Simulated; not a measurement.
# Pr6Sb6, r2SCAN: a self-consistent calculation at fixed positions

Program: an electronic-structure code (development build), plane waves with its own PAW datasets. The cell is a slab in vacuum. It was generated, and needn't be a real material.

## Input

Lengths are in Å, energies in eV and positions fractional. Keys for the starting density, mixing and convergence are left out.

```yaml
crystal:
  lattice:
    - [4.376327, 0.0, 0.0]
    - [2.175866, 3.816478, 0.0]
    - [0.0, 0.0, 37.06849321]
  atoms:
    - { symbol: Pr, position: [0.064679, 0.117007, 0.22930525] }
    - { symbol: Pr, position: [0.474231, 0.374965, 0.32848124] }
    - { symbol: Pr, position: [0.810593, 0.693206, 0.42931859] }
    - { symbol: Pr, position: [0.136767, 0.028047, 0.52621865] }
    - { symbol: Pr, position: [0.53741, 0.300492, 0.62698347] }
    - { symbol: Pr, position: [0.877555, 0.626895, 0.71908078] }
    - { symbol: Sb, position: [0.760543, 0.7173, 0.2800361] }
    - { symbol: Sb, position: [0.114542, 0.080086, 0.37779969] }
    - { symbol: Sb, position: [0.499805, 0.329706, 0.47727658] }
    - { symbol: Sb, position: [0.841508, 0.658053, 0.57029034] }
    - { symbol: Sb, position: [0.201447, 0.954853, 0.67348692] }
    - { symbol: Sb, position: [0.544717, 0.311247, 0.77069475] }
kpoints:
  mp_grid: { grid: [5, 5, 1], shift: [0.5, 0.0, 0.0] }
magnetization:
  spin_polarized: false
scf:
  occupations: { method: gaussian, width: 0.0147 }
hamiltonian:
  pseudopotentials: { kind: paw }
  xc: r2scan
efield:
  axis: 3
  dipole_correction: true
basis:
  ecutwfc: 500
```

## Result

- Free energy: -80689.0993 eV per cell, -6724.0916 eV per atom (its zero depends on the PAW datasets)
- Energy extrapolated to zero smearing: -80689.0967 eV per cell
- Valence electrons: 168
- k-points at the start of the run: 13
- Spin: not polarised

Electrons near each atom are the smooth valence density's integral over a sphere (radii in Å: Pr 1.40, Sb 1.40). The spheres may overlap, only waves up to 11 Å⁻¹ are summed, and the values aren't ionic charges.

| Atom | Electrons |
|---|---|
| Pr 1 | 10.36 |
| Pr 2 | 10.41 |
| Pr 3 | 10.39 |
| Pr 4 | 10.44 |
| Pr 5 | 10.37 |
| Pr 6 | 10.40 |
| Sb 7 | 13.35 |
| Sb 8 | 13.33 |
| Sb 9 | 13.37 |
| Sb 10 | 13.34 |
| Sb 11 | 13.41 |
| Sb 12 | 13.03 |

Long-wave Fourier components of the smooth valence density, as its integral over the cell times exp(-iG·r), in electrons:

| h k l | d, Å | Re | Im |
|---|---|---|---|
| 0 0 1 | 37.069 | -87.2 | 1.58 |
| 0 0 2 | 18.534 | -23.6 | 0.29 |
| 0 0 3 | 12.356 | 19.2 | -1.29 |
| 0 0 4 | 9.267 | 21.8 | -0.65 |
| 0 0 5 | 7.414 | -6.67 | 0.54 |
| 0 0 6 | 6.178 | -10.6 | 0.01 |
| 0 0 7 | 5.295 | -5.08 | 4.81 |
| 0 0 8 | 4.634 | 4.94 | -6.23 |
| 0 0 9 | 4.119 | 11.5 | -6.29 |
| 0 1 0 | 3.817 | -0.10 | -8.22 |
| 1 0 0 | 3.802 | 2.01 | 9.34 |
| 0 1 1 | 3.796 | 1.83 | -4.99 |
| 0 1 -1 | 3.796 | -2.48 | 7.18 |
| 1 1 0 | 3.791 | 0.22 | -3.07 |

This state isn't known to be the ground state.
